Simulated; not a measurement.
# InHo, PBE: a self-consistent calculation at fixed positions

Program: an electronic-structure code (development build), plane waves with its own PAW datasets. The cell is a known structure type with other elements put in, at an estimated volume. It was generated, and needn't be a real material.

## Input

Lengths are in Å, energies in eV and positions fractional. Keys for the starting density, mixing and convergence are left out.

```yaml
crystal:
  lattice:
    - [3.856711, 0.0, 0.0]
    - [0.0, 3.856711, 0.0]
    - [0.0, 0.0, 3.856711]
  atoms:
    - { symbol: In, position: [0.5, 0.5, 0.5] }
    - { symbol: Ho, position: [0.0, 0.0, 0.0] }
kpoints:
  mp_grid: { grid: [5, 5, 5], shift: [0.5, 0.5, 0.5] }
magnetization:
  spin_polarized: false
scf:
  occupations: { method: fermi_dirac }
  lower_state_search: "off"
hamiltonian:
  pseudopotentials: { kind: paw }
  xc: pbe
basis:
  ecutwfc: 420
```

## Result

- Free energy: -16915.9844 eV per cell, -8457.9922 eV per atom (its zero depends on the PAW datasets)
- Energy extrapolated to zero smearing: -16915.6353 eV per cell
- Valence electrons: 34
- k-points at the start of the run: 10
- Spin: not polarised

Electrons near each atom are the smooth valence density's integral over a sphere (radii in Å: In 1.40, Ho 1.40). The spheres may overlap, only waves up to 11 Å⁻¹ are summed, and the values aren't ionic charges.

| Atom | Electrons |
|---|---|
| In 1 | 11.46 |
| Ho 2 | 18.90 |

Long-wave Fourier components of the smooth valence density, as its integral over the cell times exp(-iG·r), in electrons:

| h k l | d, Å | Re | Im |
|---|---|---|---|
| 0 0 1 | 3.857 | 6.50 | 0.00 |
| 0 1 0 | 3.857 | 6.50 | 0.00 |
| 1 0 0 | 3.857 | 6.50 | 0.00 |
| 0 1 1 | 2.727 | 19.6 | 0.00 |
| 0 1 -1 | 2.727 | 19.6 | 0.00 |
| 1 0 1 | 2.727 | 19.6 | 0.00 |
| 1 0 -1 | 2.727 | 19.6 | 0.00 |
| 1 1 0 | 2.727 | 19.6 | 0.00 |
| 1 -1 0 | 2.727 | 19.6 | 0.00 |
| 1 1 1 | 2.227 | 5.32 | 0.00 |
| 1 1 -1 | 2.227 | 5.32 | 0.00 |
| 1 -1 1 | 2.227 | 5.32 | 0.00 |
| 1 -1 -1 | 2.227 | 5.32 | 0.00 |
| 0 0 2 | 1.928 | 13.5 | 0.00 |

This state isn't known to be the ground state.
